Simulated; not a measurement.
# CuNd, HSE06: a self-consistent calculation at fixed positions

Program: an electronic-structure code (development build), plane waves with its own PAW datasets. The cell is a known structure type with other elements put in, at an estimated volume. It was generated, and needn't be a real material.

## Input

Lengths are in Å, energies in eV and positions fractional. Keys for the starting density, mixing and convergence are left out.

```yaml
crystal:
  lattice:
    - [3.479126, 0.0, 0.0]
    - [0.0, 3.479126, 0.0]
    - [0.0, 0.0, 3.520388]
  atoms:
    - { symbol: Cu, position: [0.0, 0.0, 0.0] }
    - { symbol: Nd, position: [0.5, 0.5, 0.5] }
kpoints:
  mp_grid: { grid: [3, 3, 3], shift: [0, 0, 0] }
magnetization:
  spin_polarized: false
scf:
  occupations: { method: fermi_dirac, width: 0.0166 }
hamiltonian:
  pseudopotentials: { kind: paw }
  xc: hse06
basis:
  ecutwfc: 420
```

## Result

The hybrid ran on the mesh above. Its free energy and density were then corrected to a 5×5×5 mesh, by adding the change that a PBE run showed between the two meshes.

- Free energy: -13954.4429 eV per cell, -6977.2215 eV per atom (its zero depends on the PAW datasets)
- Valence electrons: 33
- Spin: not polarised

Electrons near each atom are the smooth valence density's integral over a sphere (radii in Å: Cu 1.40, Nd 1.40). The spheres may overlap, only waves up to 11 Å⁻¹ are summed, and the values aren't ionic charges.

| Atom | Electrons |
|---|---|
| Cu 1 | 18.53 |
| Nd 2 | 11.51 |

Long-wave Fourier components of the smooth valence density, as the integral over the cell of the density times exp(-iG·r), in electrons:

| h k l | d, Å | Re | Im |
|---|---|---|---|
| 0 0 1 | 3.520 | 7.87 | 0.00 |
| 0 1 0 | 3.479 | 7.86 | 0.00 |
| 1 0 0 | 3.479 | 7.86 | 0.00 |
| 0 1 1 | 2.475 | 18.1 | 0.00 |
| 0 1 -1 | 2.475 | 18.1 | 0.00 |
| 1 0 1 | 2.475 | 18.1 | 0.00 |
| 1 0 -1 | 2.475 | 18.1 | 0.00 |
| 1 1 0 | 2.460 | 18.0 | 0.00 |
| 1 -1 0 | 2.460 | 18.0 | 0.00 |
| 1 1 1 | 2.017 | 8.11 | 0.00 |
| 1 1 -1 | 2.017 | 8.12 | 0.00 |
| 1 -1 1 | 2.017 | 8.13 | 0.00 |
| 1 -1 -1 | 2.017 | 8.10 | 0.00 |
| 0 0 2 | 1.760 | 12.3 | 0.00 |

A later search on this cell and these settings reached a lower state, so the state above isn't the ground state. Spin polarisation was switched off, and a magnetic state may lie much lower.
